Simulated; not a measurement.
# Cr2Te2, r2SCAN: a self-consistent calculation at fixed positions

Program: an electronic-structure code (development build), plane waves with its own PAW datasets. The cell matches entry 9008891 of the Crystallography Open Database, at 1.042 times its volume per atom.

## Input

Lengths are in Å, energies in eV and positions fractional. Keys for the starting density, mixing and convergence are left out.

```yaml
crystal:
  lattice:
    - [4.036283, 0.0, 0.0]
    - [-2.018141, 3.495526, 0.0]
    - [0.0, 0.0, 6.29725]
  atoms:
    - { symbol: Cr, position: [0.0, 0.0, 0.0] }
    - { symbol: Cr, position: [0.0, 0.0, 0.5] }
    - { symbol: Te, position: [0.33333, 0.66667, 0.25] }
    - { symbol: Te, position: [0.66666, 0.33333, 0.75] }
kpoints:
  mp_grid: { grid: [5, 5, 3], shift: [0.0, 0.0, 0.5] }
magnetization:
  spin_polarized: false
scf:
  occupations: { method: fermi_dirac }
  lower_state_search: "off"
hamiltonian:
  pseudopotentials: { kind: paw }
  xc: r2scan
basis:
  ecutwfc: 500
```

## Result

- Free energy: -20752.2972 eV per cell, -5188.0743 eV per atom (its zero depends on the PAW datasets)
- Energy extrapolated to zero smearing: -20752.1220 eV per cell
- Valence electrons: 60
- k-points at the start of the run: 10
- Spin: not polarised

Electrons near each atom are the smooth valence density's integral over a sphere (radii in Å: Cr 1.40, Te 1.40). The spheres may overlap, only waves up to 11 Å⁻¹ are summed, and the values aren't ionic charges.

| Atom | Electrons |
|---|---|
| Cr 1 | 13.09 |
| Cr 2 | 13.09 |
| Te 3 | 14.20 |
| Te 4 | 14.20 |

Long-wave Fourier components of the smooth valence density, as its integral over the cell times exp(-iG·r), in electrons:

| h k l | d, Å | Re | Im |
|---|---|---|---|
| 0 1 0 | 3.495 | 9.93 | 0.00 |
| 1 0 0 | 3.495 | 9.93 | 0.00 |
| 1 -1 0 | 3.495 | 9.93 | 0.00 |
| 0 0 2 | 3.149 | -0.26 | 0.00 |
| 0 1 1 | 3.056 | 16.5 | 0.00 |
| 0 1 -1 | 3.056 | -16.5 | 0.00 |
| 1 0 1 | 3.056 | -16.5 | 0.00 |
| 1 0 -1 | 3.056 | 16.5 | 0.00 |
| 1 -1 1 | 3.056 | 16.5 | 0.00 |
| 1 -1 -1 | 3.056 | -16.5 | 0.00 |
| 0 1 2 | 2.340 | 22.7 | 0.00 |
| 0 1 -2 | 2.340 | 22.7 | 0.00 |
| 1 0 2 | 2.340 | 22.7 | 0.00 |
| 1 0 -2 | 2.340 | 22.7 | 0.00 |

This state isn't known to be the ground state.
